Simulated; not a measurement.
# NaFeZr2F11, r2SCAN: a self-consistent calculation at fixed positions

Program: an electronic-structure code (development build), plane waves with its own PAW datasets. The cell is strained, with displaced atoms. It was generated, and needn't be a real material.

## Input

Lengths are in Å, energies in eV and positions fractional. Keys for the starting density, mixing and convergence are left out.

```yaml
crystal:
  lattice:
    - [4.701204, 3.465707, 0.023486]
    - [4.681747, -3.43951, 0.018541]
    - [3.513585, 0.004791, -7.085884]
  atoms:
    - { symbol: Na, position: [0.993499, 0.980603, 0.989546] }
    - { symbol: Fe, position: [0.969261, 0.003835, 0.521629] }
    - { symbol: Zr, position: [0.522715, 0.478761, 0.767218] }
    - { symbol: Zr, position: [0.515903, 0.4964, 0.202577] }
    - { symbol: F, position: [0.494943, 0.510452, 0.508778] }
    - { symbol: F, position: [0.301046, 0.645691, 0.020433] }
    - { symbol: F, position: [0.631253, 0.315421, 0.033032] }
    - { symbol: F, position: [0.238151, 0.234399, 0.344153] }
    - { symbol: F, position: [0.731061, 0.735792, 0.669451] }
    - { symbol: F, position: [0.251308, 0.260686, 0.898246] }
    - { symbol: F, position: [0.750924, 0.722815, 0.08354] }
    - { symbol: F, position: [0.225653, 0.841684, 0.696763] }
    - { symbol: F, position: [0.165141, 0.76263, 0.326651] }
    - { symbol: F, position: [0.738918, 0.219353, 0.317829] }
    - { symbol: F, position: [0.80227, 0.233327, 0.665374] }
kpoints:
  mp_grid: { grid: [4, 4, 3], shift: [0.0, 0.5, 0.0] }
magnetization:
  spin_polarized: false
scf:
  occupations: { method: fermi_dirac }
  lower_state_search: "off"
hamiltonian:
  pseudopotentials: { kind: paw }
  xc: r2scan
basis:
  ecutwfc: 500
```

## Result

- Free energy: -23288.4390 eV per cell, -1552.5626 eV per atom (its zero depends on the PAW datasets)
- Energy extrapolated to zero smearing: -23288.4387 eV per cell
- Valence electrons: 126
- k-points at the start of the run: 24
- Spin: not polarised

Electrons near each atom are the smooth valence density's integral over a sphere (radii in Å: Na 1.40, Fe 1.40, Zr 1.40, F 0.96). The spheres may overlap, only waves up to 11 Å⁻¹ are summed, and the values aren't ionic charges.

| Atom | Electrons |
|---|---|
| Na 1 | 8.35 |
| Fe 2 | 15.23 |
| Zr 3 | 10.15 |
| Zr 4 | 10.66 |
| F 5 | 6.76 |
| F 6 | 6.79 |
| F 7 | 6.90 |
| F 8 | 6.70 |
| F 9 | 6.76 |
| F 10 | 6.72 |
| F 11 | 6.77 |
| F 12 | 6.70 |
| F 13 | 6.69 |
| F 14 | 6.79 |
| F 15 | 6.82 |

Long-wave Fourier components of the smooth valence density, as its integral over the cell times exp(-iG·r), in electrons:

| h k l | d, Å | Re | Im |
|---|---|---|---|
| 0 0 1 | 7.101 | -3.26 | 1.89 |
| 1 0 0 | 5.355 | -3.37 | 3.67 |
| 0 1 0 | 5.326 | -4.49 | -2.03 |
| 1 0 1 | 4.998 | -14.1 | -1.43 |
| 0 1 1 | 4.981 | -16.2 | 6.32 |
| 1 1 1 | 4.625 | -4.27 | 3.73 |
| 1 1 0 | 4.212 | 52.1 | 4.08 |
| 1 0 -1 | 3.797 | -7.63 | -4.90 |
| 0 1 -1 | 3.784 | -8.31 | -2.33 |
| 1 1 2 | 3.608 | 3.48 | -2.11 |
| 0 0 2 | 3.551 | 8.05 | -7.76 |
| 1 -1 0 | 3.453 | 34.9 | -5.39 |
| 1 0 2 | 3.433 | 39.0 | 4.32 |
| 0 1 2 | 3.429 | 31.8 | 3.94 |

This state isn't known to be the ground state.
